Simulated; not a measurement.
# S4Cl4Hg6, PBE: a self-consistent calculation at fixed positions

Program: an electronic-structure code (development build), plane waves with its own PAW datasets. The cell is a known structure type with other elements put in, then strained and with its atoms displaced. It was generated, and needn't be a real material.

## Input

Lengths are in Å, energies in eV and positions fractional. Keys for the starting density, mixing and convergence are left out.

```yaml
crystal:
  lattice:
    - [-4.430528, 4.421841, 4.524051]
    - [4.43855, -4.474325, 4.584556]
    - [4.434206, 4.478003, -4.576535]
  atoms:
    - { symbol: S, position: [0.551695, 0.561981, 0.573577] }
    - { symbol: S, position: [0.473155, 0.001523, 0.951928] }
    - { symbol: S, position: [0.962649, 0.495771, 0.99724] }
    - { symbol: S, position: [0.00122, 0.971881, 0.508237] }
    - { symbol: Cl, position: [0.037293, 0.032679, 0.029227] }
    - { symbol: Cl, position: [0.502735, 0.014578, 0.477977] }
    - { symbol: Cl, position: [0.459761, 0.488588, 0.990784] }
    - { symbol: Cl, position: [0.014697, 0.460178, 0.51001] }
    - { symbol: Hg, position: [0.257377, 0.569817, 0.320427] }
    - { symbol: Hg, position: [0.723238, 0.930071, 0.158755] }
    - { symbol: Hg, position: [0.307125, 0.253718, 0.542703] }
    - { symbol: Hg, position: [0.172455, 0.735679, 0.90954] }
    - { symbol: Hg, position: [0.550208, 0.313436, 0.269148] }
    - { symbol: Hg, position: [0.924686, 0.179, 0.736074] }
kpoints:
  mp_grid: { grid: [3, 3, 3], shift: [0.5, 0.5, 0.5] }
magnetization:
  spin_polarized: false
scf:
  occupations: { method: fermi_dirac }
  lower_state_search: "off"
hamiltonian:
  pseudopotentials: { kind: paw }
  xc: pbe
basis:
  ecutwfc: 420
```

## Result

- Free energy: -90811.9114 eV per cell, -6486.5651 eV per atom (its zero depends on the PAW datasets)
- Energy extrapolated to zero smearing: -90811.9114 eV per cell
- Valence electrons: 172
- k-points at the start of the run: 14
- Spin: not polarised

Electrons near each atom are the smooth valence density's integral over a sphere (radii in Å: S 1.32, Cl 1.28, Hg 1.40). The spheres may overlap, only waves up to 11 Å⁻¹ are summed, and the values aren't ionic charges.

| Atom | Electrons |
|---|---|
| S 1 | 5.28 |
| S 2 | 5.31 |
| S 3 | 5.28 |
| S 4 | 5.28 |
| Cl 5 | 6.17 |
| Cl 6 | 6.18 |
| Cl 7 | 6.16 |
| Cl 8 | 6.19 |
| Hg 9 | 18.51 |
| Hg 10 | 18.48 |
| Hg 11 | 18.53 |
| Hg 12 | 18.56 |
| Hg 13 | 18.50 |
| Hg 14 | 18.64 |

Long-wave Fourier components of the smooth valence density, as its integral over the cell times exp(-iG·r), in electrons:

| h k l | d, Å | Re | Im |
|---|---|---|---|
| 0 1 -1 | 6.403 | 6.36 | 22.4 |
| 0 1 0 | 6.361 | -0.91 | -18.5 |
| 1 0 -1 | 6.350 | 3.33 | -20.0 |
| 1 0 0 | 6.329 | -2.56 | -20.4 |
| 0 0 1 | 6.286 | -3.47 | -13.7 |
| 1 -1 0 | 6.281 | -0.24 | 20.7 |
| 1 1 -1 | 4.554 | -20.0 | -4.81 |
| 1 -1 1 | 4.450 | -18.2 | -2.41 |
| 1 -1 -1 | 4.436 | -16.5 | 3.98 |
| 0 2 -1 | 3.704 | -15.8 | 31.4 |
| 1 1 -2 | 3.700 | -19.4 | -34.4 |
| 1 1 0 | 3.676 | 16.7 | 36.1 |
| 2 0 -1 | 3.670 | 18.2 | -32.1 |
| 1 -2 1 | 3.659 | -16.0 | -33.4 |

This state isn't known to be the ground state.
